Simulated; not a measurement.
# Ni2Sb, a composed functional: a self-consistent calculation at fixed positions

Program: an electronic-structure code (development build), plane waves with its own PAW datasets. The cell is a known structure type with other elements put in, then strained and with its atoms displaced. It was generated, and needn't be a real material.

## Input

Lengths are in Å, energies in eV and positions fractional. Keys for the starting density, mixing and convergence are left out.

```yaml
crystal:
  lattice:
    - [0.032448, 2.862419, 2.871527]
    - [2.930697, 0.008919, 2.895056]
    - [2.982738, 2.937989, -0.043121]
  atoms:
    - { symbol: Ni, position: [0.245559, 0.266246, 0.231081], spin: 2.0 }
    - { symbol: Ni, position: [0.740475, 0.757521, 0.772063], spin: 2.0 }
    - { symbol: Sb, position: [0.990954, 0.00518, 0.00404], spin: 0.0 }
kpoints:
  mp_grid: { grid: [3, 3, 3], shift: [0, 0, 0] }
magnetization:
  spin_polarized: true
scf:
  occupations: { method: fermi_dirac }
hamiltonian:
  pseudopotentials: { kind: paw }
  xc:
    exchange: pbe
    correlation: pbe
    exx: { coeff: 0.131, omega: 0.178 }
basis:
  ecutwfc: 420
```

## Result

The hybrid ran on the mesh above. Its free energy and density were then corrected to a 5×5×5 mesh, by adding the change that a PBE run showed between the two meshes.

- Free energy: -18163.9248 eV per cell, -6054.6416 eV per atom (its zero depends on the PAW datasets)
- Valence electrons: 51
- k-points at the start of the run: 14
- Spin: collinear, with every site's spin moment under 0.01 μB

Electrons near each atom are the smooth valence density's integral over a sphere (radii in Å: Ni 1.38, Sb 1.40). The spheres may overlap, only waves up to 11 Å⁻¹ are summed, and the values aren't ionic charges.

| Atom | Electrons |
|---|---|
| Ni 1 | 17.73 |
| Ni 2 | 17.72 |
| Sb 3 | 13.46 |

Long-wave Fourier components of the smooth valence density, as its integral over the cell times exp(-iG·r), in electrons:

| h k l | d, Å | Re | Im |
|---|---|---|---|
| 0 0 1 | 3.430 | 13.5 | -0.29 |
| 1 1 1 | 3.362 | 7.16 | 0.09 |
| 0 1 0 | 3.350 | 8.80 | -0.25 |
| 1 0 0 | 3.313 | 9.03 | 0.52 |
| 0 1 1 | 2.939 | -18.1 | 1.77 |
| 1 1 0 | 2.904 | -18.2 | 1.04 |
| 1 0 1 | 2.894 | -18.0 | -0.64 |
| 1 1 2 | 2.093 | 27.5 | -1.24 |
| 0 1 -1 | 2.074 | 27.5 | -1.43 |
| 1 0 -1 | 2.072 | 27.5 | 1.65 |
| 1 2 1 | 2.060 | 27.4 | -2.68 |
| 1 -1 0 | 2.033 | 27.1 | 3.06 |
| 2 1 1 | 2.027 | 27.2 | 0.40 |
| 0 1 2 | 1.789 | 0.68 | 0.00 |

This state isn't known to be the ground state.
